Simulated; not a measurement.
# Ga2B2Sr, ωPBEh: a self-consistent calculation at fixed positions

Program: an electronic-structure code (development build), plane waves with its own PAW datasets. The cell is a known structure type with other elements put in, at an estimated volume. It was generated, and needn't be a real material.

## Input

Lengths are in Å, energies in eV and positions fractional. Keys for the starting density, mixing and convergence are left out.

```yaml
crystal:
  lattice:
    - [2.197642, 3.806425, 0.0]
    - [-2.197642, 3.806425, 0.0]
    - [0.0, 0.0, 4.701229]
  atoms:
    - { symbol: Ga, position: [0.3333, 0.3334, 0.4656] }
    - { symbol: Ga, position: [0.6667, 0.6666, 0.5344] }
    - { symbol: B, position: [0.3333, 0.3334, 0.1067] }
    - { symbol: B, position: [0.6667, 0.6666, 0.8933] }
    - { symbol: Sr, position: [0.0, 0.0, 0.0] }
kpoints:
  mp_grid: { grid: [3, 3, 3], shift: [0, 0, 0] }
magnetization:
  spin_polarized: false
scf:
  occupations: { method: fermi_dirac, width: 0.0783 }
hamiltonian:
  pseudopotentials: { kind: paw }
  xc: wpbeh
basis:
  ecutwfc: 420
```

## Result

The hybrid ran on the mesh above. Its free energy and density were then corrected to a 5×5×4 mesh, by adding the change that a PBE run showed between the two meshes.

- Free energy: -11417.1966 eV per cell, -2283.4393 eV per atom (its zero depends on the PAW datasets)
- Valence electrons: 42
- k-points at the start of the run: 10
- Spin: not polarised

Electrons near each atom are the smooth valence density's integral over a sphere (radii in Å: Ga 1.40, B 1.15, Sr 1.40). The spheres may overlap, only waves up to 11 Å⁻¹ are summed, and the values aren't ionic charges.

| Atom | Electrons |
|---|---|
| Ga 1 | 12.65 |
| Ga 2 | 12.65 |
| B 3 | 2.86 |
| B 4 | 2.86 |
| Sr 5 | 8.32 |

Long-wave Fourier components of the smooth valence density, as its integral over the cell times exp(-iG·r), in electrons:

| h k l | d, Å | Re | Im |
|---|---|---|---|
| 0 0 1 | 4.701 | -10.9 | 0.00 |
| 0 1 0 | 3.806 | -6.18 | 0.00 |
| 1 1 0 | 3.806 | -6.17 | 0.00 |
| 1 0 0 | 3.806 | -6.17 | 0.00 |
| 0 1 1 | 2.958 | 7.43 | 0.00 |
| 0 1 -1 | 2.958 | 17.2 | 0.00 |
| 1 0 1 | 2.958 | 7.42 | 0.00 |
| 1 0 -1 | 2.958 | 17.2 | 0.00 |
| 1 1 1 | 2.958 | 17.2 | 0.00 |
| 1 1 -1 | 2.958 | 7.42 | 0.00 |
| 0 0 2 | 2.351 | 17.5 | 0.00 |
| 1 2 0 | 2.198 | 19.0 | 0.00 |
| 1 -1 0 | 2.198 | 19.0 | 0.00 |
| 2 1 0 | 2.198 | 19.0 | 0.00 |

This state isn't known to be the ground state.
